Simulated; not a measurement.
# CuSc3C3, a composed functional: a self-consistent calculation at fixed positions

Program: an electronic-structure code (development build), plane waves with its own PAW datasets. The cell is a crystal's, with a point defect. It was generated, and needn't be a real material.

## Input

Lengths are in Å, energies in eV and positions fractional. Keys for the starting density, mixing and convergence are left out.

```yaml
crystal:
  lattice:
    - [0.013634, 4.335034, 0.037124]
    - [3.393025, 0.010482, 0.053388]
    - [1.607485, 2.121519, -6.096431]
  atoms:
    - { symbol: Cu, position: [0.00025, 0.492828, 0.000132] }
    - { symbol: Sc, position: [0.499948, 0.996085, 0.998027] }
    - { symbol: Sc, position: [0.811384, 0.811046, 0.378219] }
    - { symbol: Sc, position: [0.181235, 0.195657, 0.62343] }
    - { symbol: C, position: [0.460734, 0.626247, 0.749586] }
    - { symbol: C, position: [0.791178, 0.624444, 0.747617] }
    - { symbol: C, position: [0.538788, 0.375342, 0.253925] }
kpoints:
  mp_grid: { grid: [5, 6, 3], shift: [0.5, 0.0, 0.5] }
magnetization:
  spin_polarized: false
scf:
  occupations: { method: fermi_dirac }
  lower_state_search: "off"
hamiltonian:
  pseudopotentials: { kind: paw }
  xc: { exchange: r2scan, correlation: pbesol }
total_charge: -1
basis:
  ecutwfc: 500
```

## Result

- Free energy: -13815.4598 eV per cell, -1973.6371 eV per atom (its zero depends on the PAW datasets)
- Energy extrapolated to zero smearing: -13815.4115 eV per cell
- Valence electrons: 65
- k-points at the start of the run: 46
- Spin: not polarised

Electrons near each atom are the smooth valence density's integral over a sphere (radii in Å: Cu 1.40, Sc 1.40, C 1.06). The spheres may overlap, only waves up to 11 Å⁻¹ are summed, and the values aren't ionic charges.

| Atom | Electrons |
|---|---|
| Cu 1 | 19.11 |
| Sc 2 | 9.92 |
| Sc 3 | 9.80 |
| Sc 4 | 9.88 |
| C 5 | 4.24 |
| C 6 | 4.27 |
| C 7 | 3.73 |

Long-wave Fourier components of the smooth valence density, as its integral over the cell times exp(-iG·r), in electrons:

| h k l | d, Å | Re | Im |
|---|---|---|---|
| 0 0 1 | 6.139 | 13.5 | 3.71 |
| 1 0 0 | 4.109 | 9.45 | 3.03 |
| 1 0 1 | 4.066 | 12.8 | 0.85 |
| 0 1 0 | 3.296 | -9.05 | 1.25 |
| 0 1 1 | 3.243 | -8.35 | -2.37 |
| 0 0 2 | 3.069 | 14.1 | 0.08 |
| 1 0 -1 | 3.001 | -2.20 | -1.16 |
| 1 0 2 | 2.951 | 0.86 | -2.90 |
| 1 1 1 | 2.679 | -4.78 | -2.67 |
| 1 -1 0 | 2.664 | -4.82 | -0.50 |
| 0 1 -1 | 2.652 | -13.6 | 0.93 |
| 0 1 2 | 2.572 | -13.7 | -1.27 |
| 1 1 0 | 2.487 | -24.7 | -1.62 |
| 1 -1 1 | 2.456 | -27.8 | 1.38 |

This state isn't known to be the ground state.
